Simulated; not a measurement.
# K2Cl2, r2SCAN: a self-consistent calculation at fixed positions

Program: an electronic-structure code (development build), plane waves with its own PAW datasets. The cell is strained, with displaced atoms. It was generated, and needn't be a real material.

## Input

Lengths are in Å, energies in eV and positions fractional. Keys for the starting density, mixing and convergence are left out.

```yaml
crystal:
  lattice:
    - [-3.299729, 0.010968, 3.311025]
    - [3.297702, 0.00321, 3.308998]
    - [-0.007758, 6.60834, 0.014178]
  atoms:
    - { symbol: K, position: [0.993216, 0.028472, 0.995779] }
    - { symbol: K, position: [0.475253, 0.44169, 0.50714] }
    - { symbol: Cl, position: [0.051995, 0.044355, 0.496593] }
    - { symbol: Cl, position: [0.456982, 0.544185, 0.989843] }
kpoints:
  mp_grid: { grid: [4, 4, 3], shift: [0.0, 0.5, 0.0] }
magnetization:
  spin_polarized: false
scf:
  occupations: { method: fermi_dirac }
  lower_state_search: "off"
hamiltonian:
  pseudopotentials: { kind: paw }
  xc: r2scan
basis:
  ecutwfc: 500
```

## Result

- Free energy: -5260.5714 eV per cell, -1315.1429 eV per atom (its zero depends on the PAW datasets)
- Energy extrapolated to zero smearing: -5260.5714 eV per cell
- Valence electrons: 32
- k-points at the start of the run: 24
- Spin: not polarised

Electrons near each atom are the smooth valence density's integral over a sphere (radii in Å: K 1.40, Cl 1.28). The spheres may overlap, only waves up to 11 Å⁻¹ are summed, and the values aren't ionic charges.

| Atom | Electrons |
|---|---|
| K 1 | 7.80 |
| K 2 | 7.84 |
| Cl 3 | 6.24 |
| Cl 4 | 6.21 |

Long-wave Fourier components of the smooth valence density, as its integral over the cell times exp(-iG·r), in electrons:

| h k l | d, Å | Re | Im |
|---|---|---|---|
| 0 0 1 | 6.608 | -0.01 | 0.81 |
| 1 0 0 | 4.674 | -0.02 | -4.01 |
| 0 1 0 | 4.672 | 0.32 | -3.61 |
| 1 0 1 | 3.825 | 3.06 | 0.96 |
| 0 1 1 | 3.817 | 2.52 | 3.21 |
| 0 1 -1 | 3.812 | 2.50 | 4.17 |
| 1 0 -1 | 3.808 | 2.91 | 1.94 |
| 1 1 0 | 3.310 | 17.6 | -0.38 |
| 0 0 2 | 3.304 | 19.0 | 0.49 |
| 1 -1 0 | 3.299 | 18.2 | 1.98 |
| 1 1 1 | 2.965 | 1.10 | -0.69 |
| 1 1 -1 | 2.954 | 1.36 | -1.67 |
| 1 -1 1 | 2.954 | -0.64 | 4.57 |
| 1 -1 -1 | 2.949 | -0.43 | 3.63 |

This state isn't known to be the ground state.
